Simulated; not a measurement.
# F12Sn2Cu2, PBE: a self-consistent calculation at fixed positions

Program: an electronic-structure code (development build), plane waves with its own PAW datasets. The cell matches entry 8103869 of the Crystallography Open Database, at 0.960 times its volume per atom.

## Input

Lengths are in Å, energies in eV and positions fractional. Keys for the starting density, mixing and convergence are left out.

```yaml
crystal:
  lattice:
    - [3.19526295, 4.51397375, 0.0]
    - [-2.46217557, 1.4859162, 4.21182407]
    - [5.20084976, -3.02805754, 4.21182407]
  atoms:
    - { symbol: F, position: [0.4975, 0.6205, 0.2505] }
    - { symbol: F, position: [0.9975, 0.1205, 0.7505] }
    - { symbol: F, position: [0.0025, 0.8795, 0.2495] }
    - { symbol: F, position: [0.5025, 0.3795, 0.7495] }
    - { symbol: F, position: [0.1735, 0.7025, 0.5635] }
    - { symbol: F, position: [0.6735, 0.2025, 0.0635] }
    - { symbol: F, position: [0.3265, 0.7975, 0.9365] }
    - { symbol: F, position: [0.8265, 0.2975, 0.4365] }
    - { symbol: Sn, position: [0.0, 0.0, 0.5] }
    - { symbol: Sn, position: [0.5, 0.5, 0.0] }
    - { symbol: Cu, position: [0.0, 0.0, 0.0] }
    - { symbol: Cu, position: [0.5, 0.5, 0.5] }
    - { symbol: F, position: [0.1915, 0.3055, 0.0585] }
    - { symbol: F, position: [0.6915, 0.8055, 0.5585] }
    - { symbol: F, position: [0.3085, 0.1945, 0.4415] }
    - { symbol: F, position: [0.8085, 0.6945, 0.9415] }
kpoints:
  mp_grid: { grid: [3, 4, 3], shift: [0.5, 0.5, 0.0] }
magnetization:
  spin_polarized: true
scf:
  occupations: { method: fermi_dirac }
hamiltonian:
  pseudopotentials: { kind: paw }
  xc: pbe
total_charge: 1
basis:
  ecutwfc: 420
```

## Result

- Free energy: -35002.5024 eV per cell, -2187.6564 eV per atom (its zero depends on the PAW datasets)
- Energy extrapolated to zero smearing: -35002.4362 eV per cell
- Valence electrons: 149
- k-points at the start of the run: 18
- Spin: collinear
- Total spin moment of the cell: about 3.0 μB

Electrons near each atom are the smooth valence density's integral over a sphere (radii in Å: F 0.96, Sn 1.40, Cu 1.40). The spheres may overlap, only waves up to 11 Å⁻¹ are summed, and the values aren't ionic charges. The spin moments are the program's own, from other spheres that don't overlap.

| Atom | Electrons | Spin moment, μB |
|---|---|---|
| F 1 | 6.74 | 0.09 |
| F 2 | 6.74 | 0.09 |
| F 3 | 6.74 | 0.09 |
| F 4 | 6.74 | 0.09 |
| F 5 | 6.74 | 0.06 |
| F 6 | 6.74 | 0.06 |
| F 7 | 6.74 | 0.06 |
| F 8 | 6.74 | 0.06 |
| Sn 9 | 13.17 | 0.01 |
| Sn 10 | 13.17 | 0.01 |
| Cu 11 | 18.75 | 0.99 |
| Cu 12 | 18.75 | 0.99 |
| F 13 | 6.74 | 0.09 |
| F 14 | 6.74 | 0.09 |
| F 15 | 6.74 | 0.09 |
| F 16 | 6.74 | 0.09 |

Long-wave Fourier components of the smooth valence density, as its integral over the cell times exp(-iG·r), in electrons:

| h k l | d, Å | Re | Im |
|---|---|---|---|
| 1 0 1 | 4.567 | 9.60 | 0.00 |
| 1 0 -1 | 4.257 | 10.0 | 0.00 |
| 0 1 1 | 4.212 | 10.4 | 0.00 |
| 0 1 -1 | 4.154 | 11.6 | 0.00 |
| 1 -1 0 | 3.822 | 61.4 | 0.00 |
| 1 1 0 | 3.665 | 59.6 | 0.00 |
| 0 0 2 | 3.663 | 59.4 | 0.00 |
| 2 0 0 | 2.756 | 35.8 | 0.00 |
| 1 -1 2 | 2.699 | 30.7 | 0.00 |
| 1 1 2 | 2.671 | 31.6 | 0.00 |
| 1 -1 -2 | 2.594 | 18.0 | 0.00 |
| 0 2 0 | 2.548 | 10.0 | 0.00 |
| 1 1 -2 | 2.517 | 11.2 | 0.00 |
| 2 -1 1 | 2.381 | 16.3 | 0.00 |

This state isn't known to be the ground state.
